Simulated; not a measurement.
# Ba2MgWH6, PBEsol: a self-consistent calculation at fixed positions

Program: an electronic-structure code (development build), plane waves with its own PAW datasets. The cell is a known structure type with other elements put in, at an estimated volume. It was generated, and needn't be a real material.

## Input

Lengths are in Å, energies in eV and positions fractional. Keys for the starting density, mixing and convergence are left out.

```yaml
crystal:
  lattice:
    - [0.0, 4.0474, 4.0474]
    - [4.0474, 0.0, 4.0474]
    - [4.0474, 4.0474, 0.0]
  atoms:
    - { symbol: Ba, position: [0.25, 0.25, 0.25] }
    - { symbol: Ba, position: [0.75, 0.75, 0.75] }
    - { symbol: Mg, position: [0.0, 0.0, 0.0] }
    - { symbol: W, position: [0.5, 0.5, 0.5] }
    - { symbol: H, position: [0.73797, 0.26203, 0.26203] }
    - { symbol: H, position: [0.26203, 0.73797, 0.26203] }
    - { symbol: H, position: [0.26203, 0.73797, 0.73797] }
    - { symbol: H, position: [0.73797, 0.26203, 0.73797] }
    - { symbol: H, position: [0.26203, 0.26203, 0.73797] }
    - { symbol: H, position: [0.73797, 0.73797, 0.26203] }
kpoints:
  mp_grid: { grid: [4, 4, 4], shift: [0.0, 0.0, 0.0] }
magnetization:
  spin_polarized: false
scf:
  occupations: { method: tetrahedron }
  lower_state_search: "off"
hamiltonian:
  pseudopotentials: { kind: paw }
  xc: pbesol
basis:
  ecutwfc: 420
```

## Result

- Free energy: -23989.1312 eV per cell, -2398.9131 eV per atom (its zero depends on the PAW datasets)
- Valence electrons: 50
- k-points at the start of the run: 8
- Spin: not polarised

Electrons near each atom are the smooth valence density's integral over a sphere (radii in Å: Ba 1.40, Mg 1.40, W 1.40, H 0.66). The spheres may overlap, only waves up to 11 Å⁻¹ are summed, and the values aren't ionic charges.

| Atom | Electrons |
|---|---|
| Ba 1 | 7.44 |
| Ba 2 | 7.44 |
| Mg 3 | 8.88 |
| W 4 | 12.53 |
| H 5 | 0.65 |
| H 6 | 0.65 |
| H 7 | 0.65 |
| H 8 | 0.65 |
| H 9 | 0.65 |
| H 10 | 0.65 |

Long-wave Fourier components of the smooth valence density, as its integral over the cell times exp(-iG·r), in electrons:

| h k l | d, Å | Re | Im |
|---|---|---|---|
| 0 0 1 | 4.673 | -2.84 | 0.00 |
| 0 1 0 | 4.673 | -2.84 | 0.00 |
| 1 0 0 | 4.673 | -2.84 | 0.00 |
| 1 1 1 | 4.673 | -2.84 | 0.00 |
| 0 1 1 | 4.047 | 8.63 | 0.00 |
| 1 0 1 | 4.047 | 8.63 | 0.00 |
| 1 1 0 | 4.047 | 8.63 | 0.00 |
| 0 1 -1 | 2.862 | 18.7 | 0.00 |
| 1 0 -1 | 2.862 | 18.7 | 0.00 |
| 1 1 2 | 2.862 | 18.7 | 0.00 |
| 1 2 1 | 2.862 | 18.7 | 0.00 |
| 1 -1 0 | 2.862 | 18.7 | 0.00 |
| 2 1 1 | 2.862 | 18.7 | 0.00 |
| 0 1 2 | 2.441 | 1.02 | 0.00 |

This state isn't known to be the ground state.
